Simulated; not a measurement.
# Ni2S2Tl, a composed functional: a self-consistent calculation at fixed positions

Program: an electronic-structure code (development build), plane waves with its own PAW datasets. The cell matches entry 1538745 of the Crystallography Open Database, at 1.041 times its volume per atom.

## Input

Lengths are in Å, energies in eV and positions fractional. Keys for the starting density, mixing and convergence are left out.

```yaml
crystal:
  lattice:
    - [0.0, 3.843516, 0.0]
    - [3.843516, 0.0, 0.0]
    - [1.921758, 1.921758, -6.471743]
  atoms:
    - { symbol: Ni, position: [0.75, 0.25, 0.5], spin: 2.0 }
    - { symbol: Ni, position: [0.25, 0.75, 0.5], spin: 2.0 }
    - { symbol: S, position: [0.36, 0.36, 0.28], spin: 0.0 }
    - { symbol: S, position: [0.64, 0.64, 0.72], spin: 0.0 }
    - { symbol: Tl, position: [0.0, 0.0, 0.0], spin: 0.0 }
kpoints:
  mp_grid: { grid: [5, 5, 3], shift: [0, 0, 0] }
magnetization:
  spin_polarized: true
scf:
  occupations: { method: fermi_dirac, width: 0.0434 }
hamiltonian:
  pseudopotentials: { kind: paw }
  xc:
    exchange: pbe
    correlation: pbe
    exx: { coeff: 0.41, omega: 0.276 }
basis:
  ecutwfc: 420
```

## Result

- Free energy: -24932.4948 eV per cell, -4986.4990 eV per atom (its zero depends on the PAW datasets)
- Energy extrapolated to zero smearing: -24932.4948 eV per cell
- Valence electrons: 61
- k-points at the start of the run: 24
- Spin: collinear
- Total spin moment of the cell: about 3.0 μB

Electrons near each atom are the smooth valence density's integral over a sphere (radii in Å: Ni 1.38, S 1.32, Tl 1.40). The spheres may overlap, only waves up to 11 Å⁻¹ are summed, and the values aren't ionic charges. The spin moments are the program's own, from other spheres that don't overlap.

| Atom | Electrons | Spin moment, μB |
|---|---|---|
| Ni 1 | 17.35 | 1.70 |
| Ni 2 | 17.64 | 1.06 |
| S 3 | 5.46 | 0.08 |
| S 4 | 5.46 | 0.08 |
| Tl 5 | 11.17 | 0.01 |

Long-wave Fourier components of the smooth valence density, as its integral over the cell times exp(-iG·r), in electrons:

| h k l | d, Å | Re | Im |
|---|---|---|---|
| 0 0 1 | 6.472 | -24.3 | 0.00 |
| 0 1 0 | 3.684 | 3.81 | 0.22 |
| 0 1 1 | 3.684 | 3.78 | -0.21 |
| 1 0 0 | 3.684 | 3.81 | -0.22 |
| 1 0 1 | 3.684 | 3.78 | 0.21 |
| 0 0 2 | 3.236 | 29.9 | 0.00 |
| 0 1 2 | 2.870 | 10.9 | 0.17 |
| 0 1 -1 | 2.870 | 10.9 | -0.20 |
| 1 0 2 | 2.870 | 10.9 | -0.17 |
| 1 0 -1 | 2.870 | 10.9 | 0.20 |
| 1 1 1 | 2.718 | -15.2 | 0.00 |
| 1 -1 0 | 2.718 | -15.1 | 0.05 |
| 1 1 0 | 2.506 | 29.7 | 0.00 |
| 1 1 2 | 2.506 | 29.5 | 0.00 |

This state isn't known to be the ground state.
